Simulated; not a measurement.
# Rh4C8Ce4, PBE: a self-consistent calculation at fixed positions

Program: an electronic-structure code (development build), plane waves with its own PAW datasets. The cell is strained, with displaced atoms. It was generated, and needn't be a real material.

## Input

Lengths are in Å, energies in eV and positions fractional. Keys for the starting density, mixing and convergence are left out.

```yaml
crystal:
  lattice:
    - [3.853036, -0.056188, -0.070901]
    - [-0.056188, 3.834989, -0.065717]
    - [-0.27569, -0.255533, 15.176142]
  atoms:
    - { symbol: Rh, position: [0.174335, 0.176229, 0.587679] }
    - { symbol: Rh, position: [0.795636, 0.14231, 0.346016] }
    - { symbol: Rh, position: [0.889407, 0.910452, 0.101571] }
    - { symbol: Rh, position: [0.09729, 0.856997, 0.850031] }
    - { symbol: C, position: [0.129771, 0.159713, 0.468191] }
    - { symbol: C, position: [0.829145, 0.121641, 0.202184] }
    - { symbol: C, position: [0.887778, 0.852277, 0.958443] }
    - { symbol: C, position: [0.189941, 0.892213, 0.714836] }
    - { symbol: C, position: [0.163522, 0.632017, 0.636493] }
    - { symbol: C, position: [0.343067, 0.168919, 0.386872] }
    - { symbol: C, position: [0.8869, 0.332417, 0.13519] }
    - { symbol: C, position: [0.609929, 0.890949, 0.876647] }
    - { symbol: Ce, position: [0.362508, 0.371048, 0.993604] }
    - { symbol: Ce, position: [0.661446, 0.34251, 0.758857] }
    - { symbol: Ce, position: [0.617378, 0.649846, 0.499999] }
    - { symbol: Ce, position: [0.369196, 0.629127, 0.260442] }
kpoints:
  mp_grid: { grid: [5, 5, 2], shift: [0.5, 0.5, 0.5] }
magnetization:
  spin_polarized: false
scf:
  occupations: { method: fermi_dirac }
  lower_state_search: "off"
hamiltonian:
  pseudopotentials: { kind: paw }
  xc: pbe
basis:
  ecutwfc: 420
```

## Result

- Free energy: -53920.2757 eV per cell, -3370.0172 eV per atom (its zero depends on the PAW datasets)
- Energy extrapolated to zero smearing: -53919.9466 eV per cell
- Valence electrons: 148
- k-points at the start of the run: 25
- Spin: not polarised

Electrons near each atom are the smooth valence density's integral over a sphere (radii in Å: Rh 1.40, C 1.06, Ce 1.40). The spheres may overlap, only waves up to 11 Å⁻¹ are summed, and the values aren't ionic charges.

| Atom | Electrons |
|---|---|
| Rh 1 | 17.12 |
| Rh 2 | 16.86 |
| Rh 3 | 17.50 |
| Rh 4 | 17.24 |
| C 5 | 4.22 |
| C 6 | 4.63 |
| C 7 | 4.05 |
| C 8 | 3.94 |
| C 9 | 4.04 |
| C 10 | 4.17 |
| C 11 | 4.71 |
| C 12 | 4.07 |
| Ce 13 | 9.36 |
| Ce 14 | 9.43 |
| Ce 15 | 9.42 |
| Ce 16 | 9.41 |

Long-wave Fourier components of the smooth valence density, as its integral over the cell times exp(-iG·r), in electrons:

| h k l | d, Å | Re | Im |
|---|---|---|---|
| 0 0 1 | 15.162 | -0.49 | -0.45 |
| 0 0 2 | 7.581 | 1.17 | 3.51 |
| 0 0 3 | 5.054 | -4.58 | 2.23 |
| 1 0 0 | 3.850 | 19.0 | 0.48 |
| 0 1 0 | 3.832 | 23.8 | -6.15 |
| 0 0 4 | 3.790 | -17.2 | -23.3 |
| 1 0 -1 | 3.765 | -13.0 | 5.10 |
| 0 1 -1 | 3.746 | 11.5 | 22.0 |
| 1 0 1 | 3.699 | 29.0 | 9.68 |
| 0 1 1 | 3.685 | -2.61 | 17.4 |
| 1 0 -2 | 3.485 | 6.56 | 2.82 |
| 0 1 -2 | 3.469 | 3.52 | -6.20 |
| 1 0 2 | 3.382 | -5.03 | -14.4 |
| 0 1 2 | 3.373 | -3.56 | 2.33 |

This state isn't known to be the ground state.
